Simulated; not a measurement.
# MnI2, PBE: a self-consistent calculation at fixed positions

Program: an electronic-structure code (development build), plane waves with its own PAW datasets. The cell matches entry 9009110 of the Crystallography Open Database, at 1.004 times its volume per atom.

## Input

Lengths are in Å, energies in eV and positions fractional. Keys for the starting density, mixing and convergence are left out.

```yaml
crystal:
  lattice:
    - [4.164868, 0.0, 0.0]
    - [-2.082434, 3.606886, 0.0]
    - [0.0, 0.0, 6.827981]
  atoms:
    - { symbol: Mn, position: [0.0, 0.0, 0.0] }
    - { symbol: I, position: [0.33333, 0.66667, 0.25] }
    - { symbol: I, position: [0.66667, 0.33333, 0.75] }
kpoints:
  mp_grid: { grid: [5, 5, 3], shift: [0.0, 0.0, 0.0] }
magnetization:
  spin_polarized: false
scf:
  occupations: { method: fermi_dirac }
  lower_state_search: "off"
hamiltonian:
  pseudopotentials: { kind: paw }
  xc: pbe
basis:
  ecutwfc: 420
```

## Result

- Free energy: -18923.3487 eV per cell, -6307.7829 eV per atom (its zero depends on the PAW datasets)
- Energy extrapolated to zero smearing: -18923.2234 eV per cell
- Valence electrons: 49
- k-points at the start of the run: 12
- Spin: not polarised

Electrons near each atom are the smooth valence density's integral over a sphere (radii in Å: Mn 1.40, I 1.40). The spheres may overlap, only waves up to 11 Å⁻¹ are summed, and the values aren't ionic charges.

| Atom | Electrons |
|---|---|
| Mn 1 | 13.90 |
| I 2 | 15.02 |
| I 3 | 15.02 |

Long-wave Fourier components of the smooth valence density, as its integral over the cell times exp(-iG·r), in electrons:

| h k l | d, Å | Re | Im |
|---|---|---|---|
| 0 0 1 | 6.828 | 13.8 | 0.00 |
| 0 1 0 | 3.607 | -0.19 | 0.00 |
| 1 0 0 | 3.607 | -0.19 | 0.00 |
| 1 -1 0 | 3.607 | -0.19 | 0.00 |
| 0 0 2 | 3.414 | -11.2 | 0.00 |
| 0 1 1 | 3.189 | 29.1 | 0.00 |
| 0 1 -1 | 3.189 | -7.67 | 0.00 |
| 1 0 1 | 3.189 | -7.67 | 0.00 |
| 1 0 -1 | 3.189 | 29.1 | 0.00 |
| 1 -1 1 | 3.189 | 29.1 | 0.00 |
| 1 -1 -1 | 3.189 | -7.67 | 0.00 |
| 0 1 2 | 2.479 | 17.4 | 0.00 |
| 0 1 -2 | 2.479 | 17.5 | 0.00 |
| 1 0 2 | 2.479 | 17.5 | 0.00 |

This state isn't known to be the ground state.
